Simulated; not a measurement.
# Er4P8Cu4, PBE: a self-consistent calculation at fixed positions

Program: an electronic-structure code (development build), plane waves with its own PAW datasets. The cell matches entry 1531905 of the Crystallography Open Database, at 1.029 times its volume per atom.

## Input

Lengths are in Å, energies in eV and positions fractional. Keys for the starting density, mixing and convergence are left out.

```yaml
crystal:
  lattice:
    - [3.772356, 0.0, 0.0]
    - [0.0, 19.421022, 0.0]
    - [-0.005915, 0.0, 3.763271]
  atoms:
    - { symbol: Er, position: [0.2305, 0.11717, 0.7509] }
    - { symbol: Er, position: [0.2695, 0.61717, 0.7491] }
    - { symbol: Er, position: [0.7695, 0.88283, 0.2491] }
    - { symbol: Er, position: [0.7305, 0.38283, 0.2509] }
    - { symbol: P, position: [0.289, 0.9989, 0.245] }
    - { symbol: P, position: [0.211, 0.4989, 0.255] }
    - { symbol: P, position: [0.711, 0.0011, 0.755] }
    - { symbol: P, position: [0.789, 0.5011, 0.745] }
    - { symbol: Cu, position: [0.2301, 0.2514, 0.2512] }
    - { symbol: Cu, position: [0.2699, 0.7514, 0.2488] }
    - { symbol: Cu, position: [0.7699, 0.7486, 0.7488] }
    - { symbol: Cu, position: [0.7301, 0.2486, 0.7512] }
    - { symbol: P, position: [0.2309, 0.3302, 0.7522] }
    - { symbol: P, position: [0.2691, 0.8302, 0.7478] }
    - { symbol: P, position: [0.7691, 0.6698, 0.2478] }
    - { symbol: P, position: [0.7309, 0.1698, 0.2522] }
kpoints:
  mp_grid: { grid: [5, 1, 5], shift: [0.0, 0.5, 0.5] }
magnetization:
  spin_polarized: false
scf:
  occupations: { method: fermi_dirac }
  lower_state_search: "off"
hamiltonian:
  pseudopotentials: { kind: paw }
  xc: pbe
basis:
  ecutwfc: 420
```

## Result

- Free energy: -80903.2330 eV per cell, -5056.4521 eV per atom (its zero depends on the PAW datasets)
- Energy extrapolated to zero smearing: -80902.1705 eV per cell
- Valence electrons: 204
- k-points at the start of the run: 13
- Spin: not polarised

Electrons near each atom are the smooth valence density's integral over a sphere (radii in Å: Er 1.40, P 1.39, Cu 1.40). The spheres may overlap, only waves up to 11 Å⁻¹ are summed, and the values aren't ionic charges.

| Atom | Electrons |
|---|---|
| Er 1 | 20.11 |
| Er 2 | 20.11 |
| Er 3 | 20.11 |
| Er 4 | 20.11 |
| P 5 | 4.46 |
| P 6 | 4.46 |
| P 7 | 4.46 |
| P 8 | 4.46 |
| Cu 9 | 18.81 |
| Cu 10 | 18.81 |
| Cu 11 | 18.81 |
| Cu 12 | 18.81 |
| P 13 | 4.66 |
| P 14 | 4.66 |
| P 15 | 4.66 |
| P 16 | 4.66 |

Long-wave Fourier components of the smooth valence density, as its integral over the cell times exp(-iG·r), in electrons:

| h k l | d, Å | Re | Im |
|---|---|---|---|
| 0 2 0 | 9.710 | -57.1 | 0.00 |
| 0 4 0 | 4.855 | 3.57 | 0.00 |
| 1 1 0 | 3.703 | 2.80 | 0.00 |
| 1 -1 0 | 3.703 | 2.80 | 0.00 |
| 0 1 1 | 3.695 | 0.53 | 0.00 |
| 0 1 -1 | 3.695 | 0.53 | 0.00 |
| 1 2 0 | 3.516 | -53.6 | 0.00 |
| 1 -2 0 | 3.516 | 53.6 | 0.00 |
| 0 2 1 | 3.509 | 56.5 | 0.00 |
| 0 2 -1 | 3.509 | -56.5 | 0.00 |
| 1 3 0 | 3.259 | -5.22 | 0.00 |
| 1 -3 0 | 3.259 | -5.22 | 0.00 |
| 0 3 1 | 3.253 | 0.17 | 0.00 |
| 0 3 -1 | 3.253 | 0.17 | 0.00 |

This state isn't known to be the ground state.
